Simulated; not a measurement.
# Cs2Y2Cd2Se6, PBE: a self-consistent calculation at fixed positions

Program: an electronic-structure code (development build), plane waves with its own PAW datasets. The cell matches entry 4313788 of the Crystallography Open Database, at 1.026 times its volume per atom.

## Input

Lengths are in Å, energies in eV and positions fractional. Keys for the starting density, mixing and convergence are left out.

```yaml
crystal:
  lattice:
    - [4.275311, 0.0, 0.0]
    - [2.137656, -7.978005, 0.0]
    - [0.0, 0.0, -11.159726]
  atoms:
    - { symbol: Cs, position: [0.74239, 0.51522, 0.75] }
    - { symbol: Cs, position: [0.25761, 0.48478, 0.25] }
    - { symbol: "Y", position: [0.0, 0.0, 0.0] }
    - { symbol: "Y", position: [0.0, 0.0, 0.5] }
    - { symbol: Cd, position: [0.45766, 0.08468, 0.75] }
    - { symbol: Cd, position: [0.54234, 0.91532, 0.25] }
    - { symbol: Se, position: [0.37962, 0.24076, 0.95493] }
    - { symbol: Se, position: [0.62038, 0.75924, 0.45493] }
    - { symbol: Se, position: [0.62038, 0.75924, 0.04507] }
    - { symbol: Se, position: [0.37962, 0.24076, 0.54507] }
    - { symbol: Se, position: [0.05921, 0.88158, 0.75] }
    - { symbol: Se, position: [0.94079, 0.11842, 0.25] }
kpoints:
  mp_grid: { grid: [4, 3, 2], shift: [0.0, 0.5, 0.0] }
magnetization:
  spin_polarized: false
scf:
  occupations: { method: fermi_dirac, width: 0.1087 }
  lower_state_search: "off"
hamiltonian:
  pseudopotentials: { kind: paw }
  xc: pbe
basis:
  ecutwfc: 420
```

## Result

- Free energy: -68378.7983 eV per cell, -5698.2332 eV per atom (its zero depends on the PAW datasets)
- Energy extrapolated to zero smearing: -68378.7983 eV per cell
- Valence electrons: 176
- k-points at the start of the run: 14
- Spin: not polarised

Electrons near each atom are the smooth valence density's integral over a sphere (radii in Å: Cs 1.40, Y 1.40, Cd 1.40, Se 1.40). The spheres may overlap, only waves up to 11 Å⁻¹ are summed, and the values aren't ionic charges.

| Atom | Electrons |
|---|---|
| Cs 1 | 6.70 |
| Cs 2 | 6.70 |
| Y 3 | 8.73 |
| Y 4 | 8.73 |
| Cd 5 | 18.83 |
| Cd 6 | 18.83 |
| Se 7 | 15.06 |
| Se 8 | 15.06 |
| Se 9 | 15.06 |
| Se 10 | 15.06 |
| Se 11 | 15.09 |
| Se 12 | 15.09 |

Long-wave Fourier components of the smooth valence density, as its integral over the cell times exp(-iG·r), in electrons:

| h k l | d, Å | Re | Im |
|---|---|---|---|
| 0 1 0 | 7.978 | 62.2 | 0.00 |
| 0 1 1 | 6.490 | 13.6 | 0.00 |
| 0 1 -1 | 6.490 | -13.6 | 0.00 |
| 0 0 2 | 5.580 | -11.0 | 0.00 |
| 0 1 2 | 4.572 | -19.9 | 0.00 |
| 0 1 -2 | 4.572 | -19.9 | 0.00 |
| 1 0 0 | 4.130 | -30.8 | 0.00 |
| 1 1 0 | 4.130 | -30.8 | 0.00 |
| 0 2 0 | 3.989 | -10.7 | 0.00 |
| 1 0 1 | 3.873 | 18.0 | 0.00 |
| 1 0 -1 | 3.873 | -18.0 | 0.00 |
| 1 1 1 | 3.873 | -18.0 | 0.00 |
| 1 1 -1 | 3.873 | 18.0 | 0.00 |
| 0 2 1 | 3.756 | 5.13 | 0.00 |

This state isn't known to be the ground state.
